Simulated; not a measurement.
# In4Ni2S8Ge8Li8, PBE: a self-consistent calculation at fixed positions

Program: an electronic-structure code (development build), plane waves with its own PAW datasets. The cell is a stack of two films. It was generated, and needn't be a real material.

## Input

Lengths are in Å, energies in eV and positions fractional. Keys for the starting density, mixing and convergence are left out.

```yaml
crystal:
  lattice:
    - [7.221655, 0.031854, -0.013254]
    - [2.906232, 5.444274, -0.014911]
    - [-0.024474, -0.022519, 13.925746]
  atoms:
    - { symbol: In, position: [0.007436, 0.154872, 0.276038] }
    - { symbol: In, position: [0.482298, 0.181898, 0.266897] }
    - { symbol: In, position: [0.819648, 0.975684, 0.024879] }
    - { symbol: In, position: [0.989941, 0.650176, 0.275273] }
    - { symbol: Ni, position: [0.492024, 0.658392, 0.446612] }
    - { symbol: Ni, position: [0.475456, 0.672404, 0.085862] }
    - { symbol: S, position: [0.673831, 0.842995, 0.160302] }
    - { symbol: S, position: [0.82564, 0.488008, 0.388523] }
    - { symbol: S, position: [0.815425, 0.99915, 0.381383] }
    - { symbol: S, position: [0.319113, 0.010925, 0.386535] }
    - { symbol: S, position: [0.134789, 0.819292, 0.147151] }
    - { symbol: S, position: [0.335056, 0.465774, 0.382104] }
    - { symbol: S, position: [0.688141, 0.297214, 0.154899] }
    - { symbol: S, position: [0.162234, 0.330864, 0.161978] }
    - { symbol: Ge, position: [0.35034, 0.449413, 0.936394] }
    - { symbol: Ge, position: [0.433314, 0.659481, 0.602864] }
    - { symbol: Ge, position: [0.724014, 0.262776, 0.558266] }
    - { symbol: Ge, position: [0.580847, 0.596684, 0.888241] }
    - { symbol: Ge, position: [0.20702, 0.33713, 0.783126] }
    - { symbol: Ge, position: [0.097505, 0.629694, 0.662896] }
    - { symbol: Ge, position: [0.825547, 0.01963, 0.717023] }
    - { symbol: Ge, position: [0.92987, 0.190545, 0.831703] }
    - { symbol: Li, position: [0.237387, 0.014967, 0.943143] }
    - { symbol: Li, position: [0.463983, 0.11846, 0.652375] }
    - { symbol: Li, position: [0.811942, 0.672155, 0.540914] }
    - { symbol: Li, position: [0.568258, 0.038644, 0.843656] }
    - { symbol: Li, position: [0.322911, 0.799228, 0.778771] }
    - { symbol: Li, position: [0.095269, 0.145985, 0.604671] }
    - { symbol: Li, position: [0.728621, 0.580483, 0.716788] }
    - { symbol: Li, position: [0.963104, 0.713025, 0.872595] }
kpoints:
  mp_grid: { grid: [3, 4, 2], shift: [0.5, 0.0, 0.0] }
magnetization:
  spin_polarized: false
scf:
  occupations: { method: fermi_dirac, width: 0.1154 }
  lower_state_search: "off"
hamiltonian:
  pseudopotentials: { kind: paw }
  xc: pbe
basis:
  ecutwfc: 420
```

## Result

- Free energy: -77285.3148 eV per cell, -2576.1772 eV per atom (its zero depends on the PAW datasets)
- Energy extrapolated to zero smearing: -77284.9993 eV per cell
- Valence electrons: 272
- k-points at the start of the run: 14
- Spin: not polarised

Electrons near each atom are the smooth valence density's integral over a sphere (radii in Å: In 1.40, Ni 1.38, S 1.32, Ge 1.40, Li 1.40). The spheres may overlap, only waves up to 11 Å⁻¹ are summed, and the values aren't ionic charges.

| Atom | Electrons |
|---|---|
| In 1 | 11.71 |
| In 2 | 11.86 |
| In 3 | 11.52 |
| In 4 | 11.80 |
| Ni 5 | 18.13 |
| Ni 6 | 17.44 |
| S 7 | 5.47 |
| S 8 | 5.48 |
| S 9 | 5.40 |
| S 10 | 5.43 |
| S 11 | 5.39 |
| S 12 | 5.50 |
| S 13 | 5.43 |
| S 14 | 5.44 |
| Ge 15 | 12.91 |
| Ge 16 | 13.12 |
| Ge 17 | 12.92 |
| Ge 18 | 12.99 |
| Ge 19 | 13.13 |
| Ge 20 | 13.11 |
| Ge 21 | 13.25 |
| Ge 22 | 13.09 |
| Li 23 | 2.64 |
| Li 24 | 2.80 |
| Li 25 | 2.76 |
| Li 26 | 2.95 |
| Li 27 | 2.97 |
| Li 28 | 2.62 |
| Li 29 | 2.87 |
| Li 30 | 2.91 |

Long-wave Fourier components of the smooth valence density, as its integral over the cell times exp(-iG·r), in electrons:

| h k l | d, Å | Re | Im |
|---|---|---|---|
| 0 0 1 | 13.926 | -0.45 | 4.98 |
| 0 0 2 | 6.963 | -20.0 | 4.19 |
| 1 0 0 | 6.356 | -17.7 | 7.11 |
| 1 0 -1 | 5.785 | -1.04 | -13.8 |
| 1 0 1 | 5.779 | 1.08 | 4.45 |
| 1 1 0 | 5.666 | 42.3 | 2.74 |
| 0 1 0 | 5.431 | -23.4 | 8.38 |
| 1 1 -1 | 5.258 | 2.29 | -3.60 |
| 1 1 1 | 5.239 | -11.0 | 20.3 |
| 0 1 -1 | 5.066 | -1.93 | 7.22 |
| 0 1 1 | 5.054 | 12.7 | -11.4 |
| 1 0 -2 | 4.698 | -55.4 | 8.43 |
| 1 0 2 | 4.691 | -43.8 | 11.0 |
| 0 0 3 | 4.642 | 0.94 | 4.09 |

This state isn't known to be the ground state.
